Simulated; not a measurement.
# Pd3Ta, r2SCAN: a self-consistent calculation at fixed positions

Program: an electronic-structure code (development build), plane waves with its own PAW datasets. The cell is strained, with displaced atoms. It was generated, and needn't be a real material.

## Input

Lengths are in Å, energies in eV and positions fractional. Keys for the starting density, mixing and convergence are left out.

```yaml
crystal:
  lattice:
    - [-0.02049, 3.788611, -0.010356]
    - [3.832889, -0.02049, 0.080522]
    - [1.823415, 1.894707, -3.911143]
  atoms:
    - { symbol: Pd, position: [0.740566, 0.332188, 0.463089] }
    - { symbol: Pd, position: [0.329509, 0.772194, 0.438646] }
    - { symbol: Ta, position: [0.028275, 0.981927, 0.987473] }
    - { symbol: Pd, position: [0.386123, 0.428437, 0.069273] }
kpoints:
  mp_grid: { grid: [5, 5, 5], shift: [0.0, 0.5, 0.0] }
magnetization:
  spin_polarized: false
scf:
  occupations: { method: fermi_dirac, width: 0.0428 }
  lower_state_search: "off"
hamiltonian:
  pseudopotentials: { kind: paw }
  xc: r2scan
basis:
  ecutwfc: 500
```

## Result

- Free energy: -30900.2177 eV per cell, -7725.0544 eV per atom (its zero depends on the PAW datasets)
- Energy extrapolated to zero smearing: -30900.2133 eV per cell
- Valence electrons: 67
- k-points at the start of the run: 63
- Spin: not polarised

Electrons near each atom are the smooth valence density's integral over a sphere (radii in Å: Pd 1.40, Ta 1.40). The spheres may overlap, only waves up to 11 Å⁻¹ are summed, and the values aren't ionic charges.

| Atom | Electrons |
|---|---|
| Pd 1 | 18.00 |
| Pd 2 | 17.98 |
| Ta 3 | 11.44 |
| Pd 4 | 18.07 |

Long-wave Fourier components of the smooth valence density, as the integral over the cell of the density times exp(-iG·r), in electrons:

| h k l | d, Å | Re | Im |
|---|---|---|---|
| 0 0 1 | 3.944 | -5.31 | -13.6 |
| 0 1 0 | 3.504 | -8.69 | -3.19 |
| 1 0 1 | 3.422 | 0.30 | -3.92 |
| 1 0 0 | 3.408 | -9.16 | -8.17 |
| 0 1 1 | 3.390 | 1.25 | 1.07 |
| 1 -1 0 | 2.708 | -3.18 | -0.90 |
| 1 1 1 | 2.679 | -7.00 | 12.2 |
| 1 -1 1 | 2.268 | 27.7 | 4.21 |
| 1 1 0 | 2.243 | 22.3 | -1.32 |
| 0 1 -1 | 2.211 | 0.28 | -7.52 |
| 1 -1 -1 | 2.198 | 24.4 | 1.06 |
| 1 1 2 | 2.190 | 28.9 | 4.03 |
| 1 0 2 | 2.165 | -6.05 | 0.25 |
| 1 0 -1 | 2.155 | 5.44 | -11.4 |

This state isn't known to be the ground state.
